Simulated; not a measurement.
# PdAu, PBE: a self-consistent calculation at fixed positions

Program: an electronic-structure code (development build), plane waves with its own PAW datasets. The cell is a known structure type with other elements put in, at an estimated volume. It was generated, and needn't be a real material.

## Input

Lengths are in Å, energies in eV and positions fractional. Keys for the starting density, mixing and convergence are left out.

```yaml
crystal:
  lattice:
    - [3.497304, 0.0, 0.0]
    - [0.0, 3.497304, 0.0]
    - [0.0, 0.0, 6.061994]
  atoms:
    - { symbol: Pd, position: [0.0, 0.0, 0.0] }
    - { symbol: Au, position: [0.5, 0.5, 0.5] }
kpoints:
  mp_grid: { grid: [5, 5, 3], shift: [0.5, 0.5, 0.5] }
magnetization:
  spin_polarized: false
scf:
  occupations: { method: fermi_dirac }
  lower_state_search: "off"
hamiltonian:
  pseudopotentials: { kind: paw }
  xc: pbe
basis:
  ecutwfc: 420
```

## Result

- Free energy: -20118.5689 eV per cell, -10059.2844 eV per atom (its zero depends on the PAW datasets)
- Energy extrapolated to zero smearing: -20118.5180 eV per cell
- Valence electrons: 37
- k-points at the start of the run: 12
- Spin: not polarised

Electrons near each atom are the smooth valence density's integral over a sphere (radii in Å: Pd 1.40, Au 1.40). The spheres may overlap, only waves up to 11 Å⁻¹ are summed, and the values aren't ionic charges.

| Atom | Electrons |
|---|---|
| Pd 1 | 16.76 |
| Au 2 | 17.46 |

Long-wave Fourier components of the smooth valence density, as the integral over the cell of the density times exp(-iG·r), in electrons:

| h k l | d, Å | Re | Im |
|---|---|---|---|
| 0 0 1 | 6.062 | -0.72 | 0.00 |
| 0 1 0 | 3.497 | -0.25 | 0.00 |
| 1 0 0 | 3.497 | -0.25 | 0.00 |
| 0 0 2 | 3.031 | 23.6 | 0.00 |
| 0 1 1 | 3.029 | 23.5 | 0.00 |
| 0 1 -1 | 3.029 | 23.5 | 0.00 |
| 1 0 1 | 3.029 | 23.5 | 0.00 |
| 1 0 -1 | 3.029 | 23.5 | 0.00 |
| 1 1 0 | 2.473 | 19.5 | 0.00 |
| 1 -1 0 | 2.473 | 19.5 | 0.00 |
| 0 1 2 | 2.291 | 0.29 | 0.00 |
| 0 1 -2 | 2.291 | 0.29 | 0.00 |
| 1 0 2 | 2.291 | 0.29 | 0.00 |
| 1 0 -2 | 2.291 | 0.29 | 0.00 |

This state isn't known to be the ground state.
